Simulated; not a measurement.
# Sn2Se2H2, Hartree-Fock: a self-consistent calculation at fixed positions

Program: an electronic-structure code (development build), plane waves with its own PAW datasets. The cell is a known structure type with other elements put in, at an estimated volume. It was generated, and needn't be a real material.

## Input

Lengths are in Å, energies in eV and positions fractional. Keys for the starting density, mixing and convergence are left out.

```yaml
crystal:
  lattice:
    - [-6.90802, 0.0, 0.0]
    - [0.0, -3.151928, 3.093797]
    - [0.0, 3.151928, 3.093797]
  atoms:
    - { symbol: Sn, position: [0.5, 0.50166, 0.50166] }
    - { symbol: Sn, position: [0.0, 0.50166, 0.50166] }
    - { symbol: Se, position: [0.25, 0.47534, 0.99876] }
    - { symbol: Se, position: [0.75, 0.99876, 0.47534] }
    - { symbol: H, position: [0.75, 0.98349, 0.13309] }
    - { symbol: H, position: [0.25, 0.13309, 0.98349] }
kpoints:
  mp_grid: { grid: [2, 2, 2], shift: [0, 0, 0] }
magnetization:
  spin_polarized: false
scf:
  occupations: { method: gaussian, width: 0.0567 }
hamiltonian:
  pseudopotentials: { kind: paw }
  xc: hf
basis:
  ecutwfc: 420
```

## Result

The hybrid ran on the mesh above. Its free energy and density were then corrected to a 3×4×4 mesh, by adding the change that a PBE run showed between the two meshes.

- Free energy: -22813.6773 eV per cell, -3802.2796 eV per atom (its zero depends on the PAW datasets)
- Valence electrons: 62
- k-points at the start of the run: 6
- Spin: not polarised

Electrons near each atom are the smooth valence density's integral over a sphere (radii in Å: Sn 1.40, Se 1.40, H 0.66). The spheres may overlap, only waves up to 11 Å⁻¹ are summed, and the values aren't ionic charges.

| Atom | Electrons |
|---|---|
| Sn 1 | 12.13 |
| Sn 2 | 12.13 |
| Se 3 | 15.21 |
| Se 4 | 15.21 |
| H 5 | 0.68 |
| H 6 | 0.68 |

Long-wave Fourier components of the smooth valence density, as its integral over the cell times exp(-iG·r), in electrons:

| h k l | d, Å | Re | Im |
|---|---|---|---|
| 0 0 1 | 4.416 | -19.6 | -2.17 |
| 0 1 0 | 4.416 | -19.6 | -2.17 |
| 1 0 1 | 3.721 | 2.61 | -24.5 |
| 1 0 -1 | 3.721 | -2.61 | -24.5 |
| 1 1 0 | 3.721 | -2.61 | 24.5 |
| 1 -1 0 | 3.721 | 2.61 | 24.5 |
| 2 0 0 | 3.454 | -6.74 | 0.00 |
| 0 1 -1 | 3.152 | -4.47 | 0.00 |
| 0 1 1 | 3.094 | -4.46 | -4.94 |
| 1 1 -1 | 2.868 | -4.12 | 0.00 |
| 1 -1 1 | 2.868 | 4.12 | 0.00 |
| 2 0 1 | 2.721 | -15.9 | 2.12 |
| 2 0 -1 | 2.721 | -15.9 | -2.12 |
| 2 1 0 | 2.721 | -15.9 | 2.12 |

This state isn't known to be the ground state.
